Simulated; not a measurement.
# Cu8Ba2S6, PBE: a self-consistent calculation at fixed positions

Program: an electronic-structure code (development build), plane waves with its own PAW datasets. The cell is strained, with displaced atoms. It was generated, and needn't be a real material.

## Input

Lengths are in Å, energies in eV and positions fractional. Keys for the starting density, mixing and convergence are left out.

```yaml
crystal:
  lattice:
    - [4.164421, -0.006939, 0.027041]
    - [2.094062, -7.115066, -0.001959]
    - [-0.069117, -0.023164, -10.553064]
  atoms:
    - { symbol: Cu, position: [0.098108, 0.7874, 0.467758] }
    - { symbol: Cu, position: [0.897541, 0.208166, 0.966366] }
    - { symbol: Cu, position: [0.885238, 0.213548, 0.538014] }
    - { symbol: Cu, position: [0.117165, 0.773526, 0.03066] }
    - { symbol: Ba, position: [0.240587, 0.515645, 0.751983] }
    - { symbol: Ba, position: [0.749527, 0.492526, 0.243648] }
    - { symbol: S, position: [0.076451, 0.855657, 0.25128] }
    - { symbol: S, position: [0.924699, 0.137684, 0.75098] }
    - { symbol: S, position: [0.64914, 0.70417, 0.5464] }
    - { symbol: S, position: [0.343604, 0.310443, 0.053907] }
    - { symbol: S, position: [0.3332, 0.301153, 0.443702] }
    - { symbol: S, position: [0.651773, 0.703721, 0.940684] }
    - { symbol: Cu, position: [0.495129, 0.005908, 0.623264] }
    - { symbol: Cu, position: [0.498541, 0.993092, 0.128024] }
    - { symbol: Cu, position: [0.515979, 0.988405, 0.377646] }
    - { symbol: Cu, position: [0.512243, 0.992511, 0.8754] }
kpoints:
  mp_grid: { grid: [5, 3, 2], shift: [0.0, 0.0, 0.0] }
magnetization:
  spin_polarized: false
scf:
  occupations: { method: gaussian, width: 0.0941 }
  lower_state_search: "off"
hamiltonian:
  pseudopotentials: { kind: paw }
  xc: pbe
basis:
  ecutwfc: 420
```

## Result

- Free energy: -70322.5762 eV per cell, -4395.1610 eV per atom (its zero depends on the PAW datasets)
- Energy extrapolated to zero smearing: -70322.5762 eV per cell
- Valence electrons: 208
- k-points at the start of the run: 16
- Spin: not polarised

Electrons near each atom are the smooth valence density's integral over a sphere (radii in Å: Cu 1.40, Ba 1.40, S 1.32). The spheres may overlap, only waves up to 11 Å⁻¹ are summed, and the values aren't ionic charges.

| Atom | Electrons |
|---|---|
| Cu 1 | 18.63 |
| Cu 2 | 18.50 |
| Cu 3 | 18.54 |
| Cu 4 | 18.51 |
| Ba 5 | 7.35 |
| Ba 6 | 7.36 |
| S 7 | 5.35 |
| S 8 | 5.35 |
| S 9 | 5.41 |
| S 10 | 5.35 |
| S 11 | 5.34 |
| S 12 | 5.46 |
| Cu 13 | 18.47 |
| Cu 14 | 18.37 |
| Cu 15 | 18.47 |
| Cu 16 | 18.55 |

Long-wave Fourier components of the smooth valence density, as its integral over the cell times exp(-iG·r), in electrons:

| h k l | d, Å | Re | Im |
|---|---|---|---|
| 0 0 1 | 10.552 | -0.10 | 0.63 |
| 0 1 0 | 7.112 | 71.6 | 3.39 |
| 0 1 1 | 5.909 | 13.9 | 1.74 |
| 0 1 -1 | 5.885 | -18.0 | 0.07 |
| 0 0 2 | 5.276 | 55.1 | -0.07 |
| 0 1 2 | 4.246 | 11.9 | 1.82 |
| 0 1 -2 | 4.228 | 18.5 | -0.02 |
| 1 1 0 | 4.000 | -16.1 | 1.80 |
| 1 0 0 | 3.993 | -15.7 | 2.08 |
| 1 1 -1 | 3.754 | -3.79 | -2.54 |
| 1 0 -1 | 3.752 | 5.71 | -3.18 |
| 1 1 1 | 3.726 | 5.59 | -0.21 |
| 1 0 1 | 3.717 | -5.62 | -1.15 |
| 0 2 0 | 3.556 | 2.46 | 0.98 |

This state isn't known to be the ground state.
